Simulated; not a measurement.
# Be2, r2SCAN: a self-consistent calculation at fixed positions

Program: an electronic-structure code (development build), plane waves with its own PAW datasets. The cell matches entry 9012027 of the Crystallography Open Database, at 1.050 times its volume per atom.

## Input

Lengths are in Å, energies in eV and positions fractional. Keys for the starting density, mixing and convergence are left out.

```yaml
crystal:
  lattice:
    - [2.36182264, 0.0, 0.0]
    - [-1.18091132, 2.04539877, 0.0]
    - [0.0, 0.0, 3.68078895]
  atoms:
    - { symbol: Be, position: [0.33333, 0.66667, 0.25] }
    - { symbol: Be, position: [0.66666, 0.33333, 0.75] }
kpoints:
  mp_grid: { grid: [9, 9, 5], shift: [0.0, 0.0, 0.0] }
magnetization:
  spin_polarized: false
scf:
  occupations: { method: fermi_dirac }
  lower_state_search: "off"
hamiltonian:
  pseudopotentials: { kind: paw }
  xc: r2scan
basis:
  ecutwfc: 500
```

## Result

- Free energy: -186.6081 eV per cell, -93.3040 eV per atom (its zero depends on the PAW datasets)
- Energy extrapolated to zero smearing: -186.6063 eV per cell
- Valence electrons: 4
- k-points at the start of the run: 36
- Spin: not polarised

Electrons near each atom are the smooth valence density's integral over a sphere (radii in Å: Be 1.31). The spheres may overlap, only waves up to 11 Å⁻¹ are summed, and the values aren't ionic charges.

| Atom | Electrons |
|---|---|
| Be 1 | 2.13 |
| Be 2 | 2.13 |

Long-wave Fourier components of the smooth valence density, as its integral over the cell times exp(-iG·r), in electrons:

| h k l | d, Å | Re | Im |
|---|---|---|---|
| 0 1 0 | 2.045 | -0.08 | 0.00 |
| 1 0 0 | 2.045 | -0.08 | 0.00 |
| 1 -1 0 | 2.045 | -0.08 | 0.00 |
| 0 0 2 | 1.840 | 0.08 | 0.00 |
| 0 1 1 | 1.788 | -0.09 | 0.00 |
| 0 1 -1 | 1.788 | 0.09 | 0.00 |
| 1 0 1 | 1.788 | 0.09 | 0.00 |
| 1 0 -1 | 1.788 | -0.09 | 0.00 |
| 1 -1 1 | 1.788 | -0.09 | 0.00 |
| 1 -1 -1 | 1.788 | 0.09 | 0.00 |
| 0 1 2 | 1.368 | -0.04 | 0.00 |
| 0 1 -2 | 1.368 | -0.04 | 0.00 |
| 1 0 2 | 1.368 | -0.04 | 0.00 |
| 1 0 -2 | 1.368 | -0.04 | 0.00 |

This state isn't known to be the ground state.
